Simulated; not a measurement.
# CAsBTbNi2, PBE: a self-consistent calculation at fixed positions

Program: an electronic-structure code (development build), plane waves with its own PAW datasets. The cell is a crystal's, with a point defect. It was generated, and needn't be a real material.

## Input

Lengths are in Å, energies in eV and positions fractional. Keys for the starting density, mixing and convergence are left out.

```yaml
crystal:
  lattice:
    - [-0.004256, 3.607079, -0.013782]
    - [3.646943, -0.004256, -0.02393]
    - [1.856584, 1.821707, -5.558852]
  atoms:
    - { symbol: C, position: [0.988319, 0.999417, 0.999419] }
    - { symbol: As, position: [0.133393, 0.144962, 0.719636] }
    - { symbol: B, position: [0.853096, 0.861592, 0.285026] }
    - { symbol: Tb, position: [0.498418, 0.49019, 0.010258] }
    - { symbol: Ni, position: [0.746124, 0.25105, 0.500668] }
    - { symbol: Ni, position: [0.264338, 0.75479, 0.499242] }
kpoints:
  mp_grid: { grid: [5, 5, 3], shift: [0.0, 0.0, 0.5] }
magnetization:
  spin_polarized: false
scf:
  occupations: { method: fermi_dirac }
  lower_state_search: "off"
hamiltonian:
  pseudopotentials: { kind: paw }
  xc: pbe
basis:
  ecutwfc: 420
```

## Result

- Free energy: -26881.0915 eV per cell, -4480.1819 eV per atom (its zero depends on the PAW datasets)
- Energy extrapolated to zero smearing: -26880.6905 eV per cell
- Valence electrons: 77
- k-points at the start of the run: 38
- Spin: not polarised

Electrons near each atom are the smooth valence density's integral over a sphere (radii in Å: C 1.06, As 1.40, B 1.15, Tb 1.40, Ni 1.38). The spheres may overlap, only waves up to 11 Å⁻¹ are summed, and the values aren't ionic charges.

| Atom | Electrons |
|---|---|
| C 1 | 4.59 |
| As 2 | 15.90 |
| B 3 | 3.05 |
| Tb 4 | 17.02 |
| Ni 5 | 18.32 |
| Ni 6 | 18.30 |

Long-wave Fourier components of the smooth valence density, as its integral over the cell times exp(-iG·r), in electrons:

| h k l | d, Å | Re | Im |
|---|---|---|---|
| 0 0 1 | 5.540 | -16.5 | 9.45 |
| 0 1 1 | 3.477 | -2.13 | 6.94 |
| 0 1 0 | 3.451 | -1.98 | -8.12 |
| 1 0 1 | 3.437 | -0.91 | 8.28 |
| 1 0 0 | 3.422 | -3.47 | -6.61 |
| 0 0 2 | 2.770 | 29.3 | -4.47 |
| 0 1 2 | 2.612 | -17.0 | 4.88 |
| 1 0 2 | 2.590 | -18.4 | 4.94 |
| 0 1 -1 | 2.578 | -17.4 | -4.88 |
| 1 0 -1 | 2.571 | -15.2 | -4.89 |
| 1 -1 0 | 2.568 | -2.81 | 0.70 |
| 1 1 1 | 2.561 | -2.73 | 1.63 |
| 1 1 2 | 2.338 | 32.7 | 5.80 |
| 1 -1 -1 | 2.333 | 33.3 | -7.61 |

This state isn't known to be the ground state.
